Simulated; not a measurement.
# Br8Pa2, PBE: a self-consistent calculation at fixed positions

Program: an electronic-structure code (development build), plane waves with its own PAW datasets. The cell matches entry 1527192 of the Crystallography Open Database, at 1.016 times its volume per atom.

## Input

Lengths are in Å, energies in eV and positions fractional. Keys for the starting density, mixing and convergence are left out.

```yaml
crystal:
  lattice:
    - [-4.435995, 4.435995, 4.000137]
    - [4.435995, -4.435995, 4.000137]
    - [4.435995, 4.435995, -4.000137]
  atoms:
    - { symbol: Br, position: [0.361, 0.804, 0.557] }
    - { symbol: Br, position: [0.804, 0.747, 0.443] }
    - { symbol: Br, position: [0.747, 0.804, 0.943] }
    - { symbol: Br, position: [0.804, 0.361, 0.057] }
    - { symbol: Br, position: [0.639, 0.196, 0.443] }
    - { symbol: Br, position: [0.196, 0.639, 0.943] }
    - { symbol: Br, position: [0.253, 0.196, 0.057] }
    - { symbol: Br, position: [0.196, 0.253, 0.557] }
    - { symbol: Pa, position: [0.125, 0.875, 0.25] }
    - { symbol: Pa, position: [0.875, 0.125, 0.75] }
kpoints:
  mp_grid: { grid: [3, 3, 3], shift: [0.5, 0.5, 0.5] }
magnetization:
  spin_polarized: false
scf:
  occupations: { method: fermi_dirac, width: 0.115 }
  lower_state_search: "off"
hamiltonian:
  pseudopotentials: { kind: paw }
  xc: pbe
basis:
  ecutwfc: 420
```

## Result

- Free energy: -49575.3803 eV per cell, -4957.5380 eV per atom (its zero depends on the PAW datasets)
- Energy extrapolated to zero smearing: -49575.0243 eV per cell
- Valence electrons: 82
- k-points at the start of the run: 6
- Spin: not polarised

Electrons near each atom are the smooth valence density's integral over a sphere (radii in Å: Br 1.40, Pa 1.40). The spheres may overlap, only waves up to 11 Å⁻¹ are summed, and the values aren't ionic charges.

| Atom | Electrons |
|---|---|
| Br 1 | 6.13 |
| Br 2 | 6.13 |
| Br 3 | 6.13 |
| Br 4 | 6.13 |
| Br 5 | 6.13 |
| Br 6 | 6.13 |
| Br 7 | 6.13 |
| Br 8 | 6.13 |
| Pa 9 | 9.65 |
| Pa 10 | 9.65 |

Long-wave Fourier components of the smooth valence density, as its integral over the cell times exp(-iG·r), in electrons:

| h k l | d, Å | Re | Im |
|---|---|---|---|
| 0 1 0 | 5.941 | 13.5 | 0.00 |
| 0 1 -1 | 5.941 | -13.5 | 0.00 |
| 1 0 0 | 5.941 | 13.5 | 0.00 |
| 1 0 -1 | 5.941 | 13.5 | 0.00 |
| 1 -1 1 | 4.436 | -19.8 | 0.00 |
| 1 -1 -1 | 4.436 | 19.8 | 0.00 |
| 0 1 1 | 3.554 | -0.11 | 0.00 |
| 0 1 -2 | 3.554 | 0.11 | 0.00 |
| 1 0 1 | 3.554 | 0.11 | 0.00 |
| 1 0 -2 | 3.554 | 0.11 | 0.00 |
| 1 -2 0 | 3.554 | 0.11 | 0.00 |
| 1 -2 1 | 3.554 | 0.11 | 0.00 |
| 2 -1 0 | 3.554 | 0.11 | 0.00 |
| 2 -1 -1 | 3.554 | -0.11 | 0.00 |

This state isn't known to be the ground state.
